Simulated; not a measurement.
# Cr2Cl6, a composed functional: a self-consistent calculation at fixed positions

Program: an electronic-structure code (development build), plane waves with its own PAW datasets. The cell is a known structure type with other elements put in, at an estimated volume. It was generated, and needn't be a real material. It carries a charge of +2 e.

## Input

Lengths are in Å, energies in eV and positions fractional. Keys for the starting density, mixing and convergence are left out.

```yaml
crystal:
  lattice:
    - [6.096307, 0.0, 0.0]
    - [-3.0481535, 5.27955641, 0.0]
    - [0.0, 0.0, 5.5057048]
  atoms:
    - { symbol: Cr, position: [0.0, 0.0, 0.0] }
    - { symbol: Cr, position: [0.0, 0.0, 0.5] }
    - { symbol: Cl, position: [0.3107, 0.3107, 0.25] }
    - { symbol: Cl, position: [0.0, 0.3107, 0.75] }
    - { symbol: Cl, position: [0.6893, 0.0, 0.25] }
    - { symbol: Cl, position: [0.6893, 0.6893, 0.75] }
    - { symbol: Cl, position: [0.0, 0.6893, 0.25] }
    - { symbol: Cl, position: [0.3107, 0.0, 0.75] }
kpoints:
  mp_grid: { grid: [2, 2, 2], shift: [0, 0, 0] }
magnetization:
  spin_polarized: false
scf:
  occupations: { method: fermi_dirac }
hamiltonian:
  pseudopotentials: { kind: paw }
  xc:
    exchange: pbe
    correlation: pbe
    exx: { coeff: 0.202, omega: 0.169 }
total_charge: 2
basis:
  ecutwfc: 420
```

## Result

The hybrid ran on the mesh above. Its free energy and density were then corrected to a 4×4×3 mesh, by adding the change that a PBE run showed between the two meshes.

- Free energy: -13245.8752 eV per cell, -1655.7344 eV per atom (its zero depends on the PAW datasets)
- Valence electrons: 68
- k-points at the start of the run: 4
- Spin: not polarised

Electrons near each atom are the smooth valence density's integral over a sphere (radii in Å: Cr 1.40, Cl 1.28). The spheres may overlap, only waves up to 11 Å⁻¹ are summed, and the values aren't ionic charges.

| Atom | Electrons |
|---|---|
| Cr 1 | 13.35 |
| Cr 2 | 13.35 |
| Cl 3 | 6.07 |
| Cl 4 | 6.07 |
| Cl 5 | 6.07 |
| Cl 6 | 6.07 |
| Cl 7 | 6.07 |
| Cl 8 | 6.07 |

Long-wave Fourier components of the smooth valence density, as the integral over the cell of the density times exp(-iG·r), in electrons:

| h k l | d, Å | Re | Im |
|---|---|---|---|
| 0 1 0 | 5.280 | 26.5 | 0.00 |
| 1 0 0 | 5.280 | 26.5 | 0.00 |
| 1 -1 0 | 5.280 | 26.5 | 0.00 |
| 1 1 0 | 3.048 | 8.42 | 0.00 |
| 1 -2 0 | 3.048 | 8.42 | 0.00 |
| 2 -1 0 | 3.048 | 8.42 | 0.00 |
| 0 0 2 | 2.753 | -0.77 | 0.00 |
| 1 1 1 | 2.667 | 14.3 | 0.00 |
| 1 1 -1 | 2.667 | -14.3 | 0.00 |
| 1 -2 1 | 2.667 | 14.3 | 0.00 |
| 1 -2 -1 | 2.667 | -14.3 | 0.00 |
| 2 -1 1 | 2.667 | -14.3 | 0.00 |
| 2 -1 -1 | 2.667 | 14.3 | 0.00 |
| 0 2 0 | 2.640 | 13.9 | 0.00 |

This state isn't known to be the ground state. Spin polarisation was switched off, and a magnetic state may lie much lower.
